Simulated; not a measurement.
# Cr2Ca6O2, PBEsol +U: a self-consistent calculation at fixed positions

Program: an electronic-structure code (development build), plane waves with its own PAW datasets. The cell is a known structure type with other elements put in, at an estimated volume. It was generated, and needn't be a real material.

## Input

Lengths are in Å, energies in eV and positions fractional. Keys for the starting density, mixing and convergence are left out.

```yaml
crystal:
  lattice:
    - [4.670886, 0.0, 0.0]
    - [0.0, 9.341772, 0.0]
    - [0.0, 0.0, 4.670886]
  atoms:
    - { symbol: Cr, position: [0.5, 0.25, 0.5], spin: 3.0 }
    - { symbol: Cr, position: [0.5, 0.75, 0.5], spin: 3.0 }
    - { symbol: Ca, position: [0.5, 0.0, 0.0] }
    - { symbol: Ca, position: [0.5, 0.5, 0.0] }
    - { symbol: Ca, position: [0.0, 0.25, 0.0] }
    - { symbol: Ca, position: [0.0, 0.75, 0.0] }
    - { symbol: Ca, position: [0.0, 0.0, 0.5] }
    - { symbol: Ca, position: [0.0, 0.5, 0.5] }
    - { symbol: O, position: [0.0, 0.0, 0.0] }
    - { symbol: O, position: [0.0, 0.5, 0.0] }
kpoints:
  mp_grid: { grid: [4, 2, 4], shift: [0.0, 0.5, 0.0] }
magnetization:
  spin_polarized: true
scf:
  occupations: { method: fermi_dirac }
hamiltonian:
  pseudopotentials: { kind: paw }
  xc: pbesol
  hubbard:
    projectors: all-electron-ortho-atomic
    sites: [{ species: Cr, l: d, u_eff: 2.41 }]
    double_counting: amf
basis:
  ecutwfc: 420
```

## Result

- Free energy: -18585.8423 eV per cell, -1858.5842 eV per atom (its zero depends on the PAW datasets)
- Energy extrapolated to zero smearing: -18585.7663 eV per cell
- Valence electrons: 100
- k-points at the start of the run: 16 (the crystal's symmetry wasn't imposed)
- Spin: collinear
- Total spin moment of the cell: about 2.5 μB

Electrons near each atom are the smooth valence density's integral over a sphere (radii in Å: Cr 1.40, Ca 1.40, O 0.95). The spheres may overlap, only waves up to 11 Å⁻¹ are summed, and the values aren't ionic charges. The spin moments are the program's own, from other spheres that don't overlap.

| Atom | Electrons | Spin moment, μB |
|---|---|---|
| Cr 1 | 12.92 | 0.91 |
| Cr 2 | 12.92 | 0.91 |
| Ca 3 | 8.63 | 0.04 |
| Ca 4 | 8.63 | 0.04 |
| Ca 5 | 8.63 | 0.04 |
| Ca 6 | 8.63 | 0.04 |
| Ca 7 | 8.63 | -0.02 |
| Ca 8 | 8.63 | -0.02 |
| O 9 | 5.68 | 0.01 |
| O 10 | 5.68 | 0.01 |

Long-wave Fourier components of the smooth valence density, as its integral over the cell times exp(-iG·r), in electrons:

| h k l | d, Å | Re | Im |
|---|---|---|---|
| 0 0 1 | 4.671 | 2.37 | 0.00 |
| 0 2 0 | 4.671 | 2.41 | 0.00 |
| 1 0 0 | 4.671 | 2.38 | 0.00 |
| 0 2 1 | 3.303 | 17.2 | 0.00 |
| 0 2 -1 | 3.303 | 17.2 | 0.00 |
| 1 0 1 | 3.303 | 17.2 | 0.00 |
| 1 0 -1 | 3.303 | 17.2 | 0.00 |
| 1 2 0 | 3.303 | 17.2 | 0.00 |
| 1 -2 0 | 3.303 | 17.2 | 0.00 |
| 1 2 1 | 2.697 | -39.3 | 0.00 |
| 1 2 -1 | 2.697 | -39.3 | 0.00 |
| 1 -2 1 | 2.697 | -39.3 | 0.00 |
| 1 -2 -1 | 2.697 | -39.3 | 0.00 |
| 0 0 2 | 2.335 | 49.6 | 0.00 |

This state isn't known to be the ground state.
